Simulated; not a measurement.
# S4Yb2Hf2Co4, a composed functional: a self-consistent calculation at fixed positions

Program: an electronic-structure code (development build), plane waves with its own PAW datasets. The cell is a stack of two films. It was generated, and needn't be a real material.

## Input

Lengths are in Å, energies in eV and positions fractional. Keys for the starting density, mixing and convergence are left out.

```yaml
crystal:
  lattice:
    - [4.937853, 0.068421, -0.102348]
    - [-2.30256, -4.266331, 0.15511]
    - [-0.256241, -0.324899, 12.602606]
  atoms:
    - { symbol: S, position: [0.294136, 0.340353, 0.223928] }
    - { symbol: S, position: [0.161827, 0.254128, 0.574032] }
    - { symbol: S, position: [0.713282, 0.760047, 0.237521] }
    - { symbol: S, position: [0.755932, 0.279964, 0.552985] }
    - { symbol: Yb, position: [0.235179, 0.810763, 0.405873] }
    - { symbol: Yb, position: [0.784397, 0.305492, 0.078812] }
    - { symbol: Hf, position: [0.941414, 0.488104, 0.825909] }
    - { symbol: Hf, position: [0.584974, 0.835879, 0.913906] }
    - { symbol: Co, position: [0.932218, 0.996596, 0.71776] }
    - { symbol: Co, position: [0.438966, 0.995039, 0.727105] }
    - { symbol: Co, position: [0.430833, 0.497569, 0.719575] }
    - { symbol: Co, position: [0.258367, 0.183935, 0.869545] }
kpoints:
  mp_grid: { grid: [4, 4, 2], shift: [0.5, 0.5, 0.0] }
magnetization:
  spin_polarized: false
scf:
  occupations: { method: methfessel_paxton, width: 0.0133 }
  lower_state_search: standard
hamiltonian:
  pseudopotentials: { kind: paw }
  xc: { exchange: r2scan, correlation: pbesol }
basis:
  ecutwfc: 500
```

## Result

- Free energy: -83303.8035 eV per cell, -6941.9836 eV per atom (its zero depends on the PAW datasets)
- Energy extrapolated to zero smearing: -83303.8035 eV per cell
- Valence electrons: 192
- k-points at the start of the run: 16
- Spin: not polarised

Electrons near each atom are the smooth valence density's integral over a sphere (radii in Å: S 1.32, Yb 1.40, Hf 1.40, Co 1.39). The spheres may overlap, only waves up to 11 Å⁻¹ are summed, and the values aren't ionic charges.

| Atom | Electrons |
|---|---|
| S 1 | 5.42 |
| S 2 | 5.67 |
| S 3 | 5.41 |
| S 4 | 5.44 |
| Yb 5 | 21.86 |
| Yb 6 | 21.96 |
| Hf 7 | 23.98 |
| Hf 8 | 23.91 |
| Co 9 | 17.09 |
| Co 10 | 16.90 |
| Co 11 | 17.05 |
| Co 12 | 16.79 |

Long-wave Fourier components of the smooth valence density, as its integral over the cell times exp(-iG·r), in electrons:

| h k l | d, Å | Re | Im |
|---|---|---|---|
| 0 0 1 | 12.582 | 27.8 | 65.9 |
| 0 0 2 | 6.291 | -30.8 | 31.4 |
| 1 0 0 | 4.313 | -6.41 | -1.66 |
| 0 1 0 | 4.230 | 8.19 | -4.02 |
| 1 -1 0 | 4.212 | -23.3 | 7.15 |
| 0 0 3 | 4.194 | -11.0 | -33.6 |
| 1 0 -1 | 4.094 | -7.58 | 40.1 |
| 0 1 1 | 4.072 | -3.57 | -12.3 |
| 1 -1 -1 | 4.071 | 7.02 | -2.77 |
| 1 0 1 | 4.065 | -2.49 | 28.2 |
| 0 1 -1 | 3.950 | -15.6 | -24.7 |
| 1 -1 1 | 3.922 | -15.8 | 28.1 |
| 1 -1 -2 | 3.604 | -28.0 | 11.9 |
| 0 1 2 | 3.595 | -33.0 | 7.41 |

This state isn't known to be the ground state.
